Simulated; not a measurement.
# V2O2Cl2, PBE +U: a self-consistent calculation at fixed positions

Program: an electronic-structure code (development build), plane waves with its own PAW datasets. The cell is a known structure type with other elements put in, at an estimated volume. It was generated, and needn't be a real material.

## Input

Lengths are in Å, energies in eV and positions fractional. Keys for the starting density, mixing and convergence are left out.

```yaml
crystal:
  lattice:
    - [3.697451, 0.0, 0.0]
    - [0.0, 3.310565, 0.0]
    - [0.0, 0.0, 8.251926]
  atoms:
    - { symbol: V, position: [0.25, 0.25, 0.104], spin: 2.0 }
    - { symbol: V, position: [0.75, 0.75, 0.896], spin: 2.0 }
    - { symbol: O, position: [0.25, 0.75, 0.963] }
    - { symbol: O, position: [0.75, 0.25, 0.037] }
    - { symbol: Cl, position: [0.25, 0.75, 0.328] }
    - { symbol: Cl, position: [0.75, 0.25, 0.672] }
kpoints:
  mp_grid: { grid: [5, 5, 2], shift: [0.0, 0.5, 0.5] }
magnetization:
  spin_polarized: true
scf:
  occupations: { method: fermi_dirac }
hamiltonian:
  pseudopotentials: { kind: paw }
  xc: pbe
  hubbard:
    sites: [{ species: V, l: d, u_eff: 3.42 }]
    projectors: all-electron-ortho-atomic
basis:
  ecutwfc: 420
```

## Result

- Free energy: -9120.1288 eV per cell, -1520.0215 eV per atom (its zero depends on the PAW datasets)
- Energy extrapolated to zero smearing: -9120.1288 eV per cell
- Valence electrons: 52
- k-points at the start of the run: 9
- Spin: collinear
- Total spin moment of the cell: about 4.0 μB

Electrons near each atom are the smooth valence density's integral over a sphere (radii in Å: V 1.40, O 0.95, Cl 1.28). The spheres may overlap, only waves up to 11 Å⁻¹ are summed, and the values aren't ionic charges. The spin moments are the program's own, from other spheres that don't overlap.

| Atom | Electrons | Spin moment, μB |
|---|---|---|
| V 1 | 12.66 | 1.51 |
| V 2 | 12.66 | 1.51 |
| O 3 | 5.86 | 0.00 |
| O 4 | 5.86 | 0.00 |
| Cl 5 | 6.23 | -0.01 |
| Cl 6 | 6.23 | -0.01 |

Long-wave Fourier components of the smooth valence density, as its integral over the cell times exp(-iG·r), in electrons:

| h k l | d, Å | Re | Im |
|---|---|---|---|
| 0 0 1 | 8.252 | 24.2 | 0.00 |
| 0 0 2 | 4.126 | 8.96 | 0.00 |
| 1 0 1 | 3.374 | -15.8 | 0.00 |
| 1 0 -1 | 3.374 | 15.8 | 0.00 |
| 0 1 1 | 3.072 | -5.71 | 0.00 |
| 0 1 -1 | 3.072 | 5.71 | 0.00 |
| 1 0 2 | 2.754 | -6.20 | 0.00 |
| 1 0 -2 | 2.754 | 6.20 | 0.00 |
| 0 0 3 | 2.751 | 6.84 | 0.00 |
| 0 1 2 | 2.582 | -22.2 | 0.00 |
| 0 1 -2 | 2.582 | 22.2 | 0.00 |
| 1 1 0 | 2.466 | -1.42 | 0.00 |
| 1 -1 0 | 2.466 | 1.42 | 0.00 |
| 1 1 1 | 2.363 | -5.61 | 0.00 |

This state isn't known to be the ground state.
